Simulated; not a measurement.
# Li2SnCu, a composed functional: a self-consistent calculation at fixed positions

Program: an electronic-structure code (development build), plane waves with its own PAW datasets. The cell is a known structure type with other elements put in, then strained and with its atoms displaced. It was generated, and needn't be a real material.

## Input

Lengths are in Å, energies in eV and positions fractional. Keys for the starting density, mixing and convergence are left out.

```yaml
crystal:
  lattice:
    - [0.002681, 3.149195, 3.124299]
    - [3.181511, -0.004098, 3.131078]
    - [3.223335, 3.197798, -0.045923]
  atoms:
    - { symbol: Li, position: [0.241604, 0.245186, 0.278681] }
    - { symbol: Li, position: [0.762322, 0.744023, 0.739375] }
    - { symbol: Sn, position: [0.496423, 0.519326, 0.49655] }
    - { symbol: Cu, position: [0.994136, 0.001899, 0.005397], spin: 1.0 }
kpoints:
  mp_grid: { grid: [3, 3, 3], shift: [0, 0, 0] }
magnetization:
  spin_polarized: true
scf:
  occupations: { method: fermi_dirac }
hamiltonian:
  pseudopotentials: { kind: paw }
  xc:
    exchange: hjs_pbesol
    correlation: pbesol
    exx: { coeff: 0.285, omega: 0.165 }
basis:
  ecutwfc: 420
```

## Result

The hybrid ran on the mesh above. Its free energy and density were then corrected to a 5×5×5 mesh, by adding the change that a PBEsol run showed between the two meshes.

- Free energy: -12985.1353 eV per cell, -3246.2838 eV per atom (its zero depends on the PAW datasets)
- Valence electrons: 39
- k-points at the start of the run: 14
- Spin: collinear, with every site's spin moment under 0.01 μB

Electrons near each atom are the smooth valence density's integral over a sphere (radii in Å: Li 1.40, Sn 1.40, Cu 1.40). The spheres may overlap, only waves up to 11 Å⁻¹ are summed, and the values aren't ionic charges.

| Atom | Electrons |
|---|---|
| Li 1 | 2.93 |
| Li 2 | 2.93 |
| Sn 3 | 12.31 |
| Cu 4 | 18.29 |

Long-wave Fourier components of the smooth valence density, as the integral over the cell of the density times exp(-iG·r), in electrons:

| h k l | d, Å | Re | Im |
|---|---|---|---|
| 0 0 1 | 3.719 | 5.75 | -0.72 |
| 0 1 0 | 3.655 | 6.38 | 0.96 |
| 1 1 1 | 3.648 | 6.62 | 0.58 |
| 1 0 0 | 3.644 | 6.60 | 0.37 |
| 0 1 1 | 3.201 | 19.7 | -1.46 |
| 1 0 1 | 3.175 | 19.7 | 0.69 |
| 1 1 0 | 3.150 | 19.5 | -0.55 |
| 1 1 2 | 2.270 | 21.7 | -1.16 |
| 1 0 -1 | 2.259 | 21.6 | 1.03 |
| 0 1 -1 | 2.255 | 21.6 | -0.31 |
| 1 -1 0 | 2.239 | 21.4 | 1.32 |
| 1 2 1 | 2.232 | 21.4 | -1.44 |
| 2 1 1 | 2.218 | 21.4 | -0.13 |
| 0 1 2 | 1.943 | 6.89 | -0.56 |

This state isn't known to be the ground state.
